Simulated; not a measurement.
# O2HgCs2, r2SCAN with spin-orbit coupling: a self-consistent calculation at fixed positions

Program: an electronic-structure code (development build), plane waves with its own PAW datasets. The cell is strained, with displaced atoms. It was generated, and needn't be a real material.

## Input

Lengths are in Å, energies in eV and positions fractional. Keys for the starting density, mixing and convergence are left out.

```yaml
crystal:
  lattice:
    - [-0.083644, 4.431066, 0.104468]
    - [4.170933, -0.083644, 0.006276]
    - [2.033178, 1.999478, -7.509149]
  atoms:
    - { symbol: O, position: [0.177391, 0.176638, 0.73117] }
    - { symbol: O, position: [0.8581, 0.837676, 0.2764] }
    - { symbol: Hg, position: [0.026662, 0.069351, 0.990884] }
    - { symbol: Cs, position: [0.355149, 0.351098, 0.298618] }
    - { symbol: Cs, position: [0.678845, 0.669647, 0.672574] }
kpoints:
  mp_grid: { grid: [4, 5, 3], shift: [0.0, 0.0, 0.5] }
magnetization:
  noncollinear: true
  spin_orbit: true
scf:
  occupations: { method: gaussian, width: 0.0217 }
hamiltonian:
  pseudopotentials: { kind: paw_fr }
  xc: r2scan
basis:
  ecutwfc: 500
```

## Result

- Free energy: -26286.2388 eV per cell, -5257.2478 eV per atom (its zero depends on the PAW datasets)
- Energy extrapolated to zero smearing: -26286.2388 eV per cell
- Valence electrons: 50
- k-points at the start of the run: 31
- Spin: spinor wavefunctions, with every site's spin moment under 0.01 μB

Electrons near each atom are the smooth valence density's integral over a sphere (radii in Å: O 0.95, Hg 1.40, Cs 1.40). The spheres may overlap, only waves up to 11 Å⁻¹ are summed, and the values aren't ionic charges.

| Atom | Electrons |
|---|---|
| O 1 | 5.58 |
| O 2 | 5.50 |
| Hg 3 | 18.70 |
| Cs 4 | 6.71 |
| Cs 5 | 6.71 |

Long-wave Fourier components of the smooth valence density, as the integral over the cell of the density times exp(-iG·r), in electrons:

| h k l | d, Å | Re | Im |
|---|---|---|---|
| 0 0 1 | 7.558 | 10.9 | 0.53 |
| 1 0 0 | 4.301 | 15.9 | -2.66 |
| 1 0 1 | 4.194 | 17.7 | -2.72 |
| 0 1 0 | 4.023 | 13.7 | -6.26 |
| 0 1 1 | 4.014 | 17.0 | -6.32 |
| 0 0 2 | 3.779 | -1.75 | 1.01 |
| 1 0 -1 | 3.405 | 11.7 | -3.71 |
| 1 0 2 | 3.251 | 12.9 | 0.91 |
| 0 1 -1 | 3.219 | 9.35 | -7.09 |
| 0 1 2 | 3.205 | 12.3 | -2.78 |
| 1 -1 0 | 3.095 | 27.8 | 2.52 |
| 1 1 1 | 2.977 | 24.7 | -8.42 |
| 1 -1 -1 | 2.894 | 8.87 | 2.85 |
| 1 -1 1 | 2.835 | 7.50 | 3.84 |

This state isn't known to be the ground state.
